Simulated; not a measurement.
# Co3Se2Si2, a composed functional: a self-consistent calculation at fixed positions

Program: an electronic-structure code (development build), plane waves with its own PAW datasets. The cell is a known structure type with other elements put in, then strained and with its atoms displaced. It was generated, and needn't be a real material.

## Input

Lengths are in Å, energies in eV and positions fractional. Keys for the starting density, mixing and convergence are left out.

```yaml
crystal:
  lattice:
    - [2.711846, 4.447096, -0.094181]
    - [-2.660297, 4.417334, -0.03771]
    - [-0.063307, -3.017002, 4.434747]
  atoms:
    - { symbol: Co, position: [0.01126, 0.979208, 0.469087] }
    - { symbol: Co, position: [0.532445, 0.992171, 0.511374] }
    - { symbol: Co, position: [0.004179, 0.486752, 0.513517] }
    - { symbol: Se, position: [0.30028, 0.27582, 0.859212] }
    - { symbol: Se, position: [0.702758, 0.725905, 0.146256] }
    - { symbol: Si, position: [0.503845, 0.504108, 0.529361] }
    - { symbol: Si, position: [0.016876, 0.97963, 0.001357] }
kpoints:
  mp_grid: { grid: [4, 4, 4], shift: [0.0, 0.0, 0.0] }
magnetization:
  spin_polarized: false
scf:
  occupations: { method: fermi_dirac }
  lower_state_search: "off"
hamiltonian:
  pseudopotentials: { kind: paw }
  xc: { exchange: { slater: 0.26, rpw86: 0.74 }, correlation: lda }
basis:
  ecutwfc: 420
```

## Result

- Free energy: -27746.0786 eV per cell, -3963.7255 eV per atom (its zero depends on the PAW datasets)
- Energy extrapolated to zero smearing: -27745.9944 eV per cell
- Valence electrons: 91
- k-points at the start of the run: 36
- Spin: not polarised

Electrons near each atom are the smooth valence density's integral over a sphere (radii in Å: Co 1.39, Se 1.40, Si 1.40). The spheres may overlap, only waves up to 11 Å⁻¹ are summed, and the values aren't ionic charges.

| Atom | Electrons |
|---|---|
| Co 1 | 17.39 |
| Co 2 | 17.25 |
| Co 3 | 17.18 |
| Se 4 | 15.54 |
| Se 5 | 15.69 |
| Si 6 | 3.13 |
| Si 7 | 3.07 |

Long-wave Fourier components of the smooth valence density, as its integral over the cell times exp(-iG·r), in electrons:

| h k l | d, Å | Re | Im |
|---|---|---|---|
| 0 0 1 | 4.389 | -27.3 | -0.44 |
| 0 1 0 | 4.322 | 10.4 | 1.74 |
| 1 0 0 | 4.312 | 6.98 | 1.45 |
| 1 1 -1 | 4.236 | 9.17 | 2.60 |
| 1 0 -1 | 3.839 | -33.3 | 0.94 |
| 0 1 -1 | 3.750 | -32.0 | 1.80 |
| 1 1 0 | 3.627 | -32.0 | 2.49 |
| 1 -1 0 | 2.686 | 9.63 | 1.66 |
| 1 1 -2 | 2.679 | 2.08 | -5.89 |
| 0 1 1 | 2.675 | 3.78 | -3.98 |
| 1 0 1 | 2.639 | 0.42 | -3.86 |
| 2 1 -1 | 2.600 | 9.77 | 6.98 |
| 1 2 -1 | 2.576 | 9.37 | -2.86 |
| 1 0 -2 | 2.320 | -6.01 | -3.10 |

This state isn't known to be the ground state.
